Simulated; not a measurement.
# V2Cu2Li2O8, PBE: a self-consistent calculation at fixed positions

Program: an electronic-structure code (development build), plane waves with its own PAW datasets. The cell matches entry 1007051 of the Crystallography Open Database, at 1.028 times its volume per atom.

## Input

Lengths are in Å, energies in eV and positions fractional. Keys for the starting density, mixing and convergence are left out.

```yaml
crystal:
  lattice:
    - [0.0, 5.863744, 0.0]
    - [5.704282, 0.0, 0.0]
    - [2.852141, 2.931872, -4.41547]
  atoms:
    - { symbol: V, position: [0.637, 0.387, 0.226] }
    - { symbol: V, position: [0.363, 0.613, 0.774] }
    - { symbol: Cu, position: [0.0, 0.0, 0.0] }
    - { symbol: Cu, position: [0.5, 0.0, 0.0] }
    - { symbol: Li, position: [0.0, 0.0, 0.5] }
    - { symbol: Li, position: [0.0, 0.5, 0.5] }
    - { symbol: O, position: [0.285, 0.275, 0.45] }
    - { symbol: O, position: [0.765, 0.275, 0.45] }
    - { symbol: O, position: [0.715, 0.725, 0.55] }
    - { symbol: O, position: [0.235, 0.725, 0.55] }
    - { symbol: O, position: [0.25, 0.23, 0.0] }
    - { symbol: O, position: [0.25, 0.77, 0.0] }
    - { symbol: O, position: [0.75, 0.23, 0.0] }
    - { symbol: O, position: [0.75, 0.77, 0.0] }
kpoints:
  mp_grid: { grid: [4, 4, 4], shift: [0.0, 0.0, 0.5] }
magnetization:
  spin_polarized: false
scf:
  occupations: { method: fermi_dirac }
  lower_state_search: "off"
hamiltonian:
  pseudopotentials: { kind: paw }
  xc: pbe
basis:
  ecutwfc: 420
```

## Result

- Free energy: -24029.3768 eV per cell, -1716.3841 eV per atom (its zero depends on the PAW datasets)
- Energy extrapolated to zero smearing: -24029.2680 eV per cell
- Valence electrons: 118
- k-points at the start of the run: 17
- Spin: not polarised

Electrons near each atom are the smooth valence density's integral over a sphere (radii in Å: V 1.40, Cu 1.40, Li 1.40, O 0.95). The spheres may overlap, only waves up to 11 Å⁻¹ are summed, and the values aren't ionic charges.

| Atom | Electrons |
|---|---|
| V 1 | 14.00 |
| V 2 | 14.00 |
| Cu 3 | 18.92 |
| Cu 4 | 18.92 |
| Li 5 | 3.17 |
| Li 6 | 3.17 |
| O 7 | 5.66 |
| O 8 | 5.66 |
| O 9 | 5.66 |
| O 10 | 5.66 |
| O 11 | 5.69 |
| O 12 | 5.69 |
| O 13 | 5.69 |
| O 14 | 5.69 |

Long-wave Fourier components of the smooth valence density, as its integral over the cell times exp(-iG·r), in electrons:

| h k l | d, Å | Re | Im |
|---|---|---|---|
| 1 0 0 | 4.885 | -10.4 | 0.00 |
| 1 0 1 | 4.885 | 10.4 | 0.00 |
| 0 1 0 | 4.792 | 17.0 | 0.00 |
| 0 1 1 | 4.792 | 17.0 | 0.00 |
| 0 0 1 | 4.415 | 32.2 | 0.00 |
| 1 1 0 | 3.000 | 16.4 | 0.00 |
| 1 1 2 | 3.000 | -16.4 | 0.00 |
| 1 -1 1 | 3.000 | -16.4 | 0.00 |
| 1 -1 -1 | 3.000 | 16.4 | 0.00 |
| 2 0 1 | 2.932 | 8.84 | 0.00 |
| 0 2 1 | 2.852 | 40.9 | 0.00 |
| 1 0 2 | 2.631 | 15.1 | 0.00 |
| 1 0 -1 | 2.631 | -15.1 | 0.00 |
| 0 1 2 | 2.616 | 44.4 | 0.00 |

This state isn't known to be the ground state.
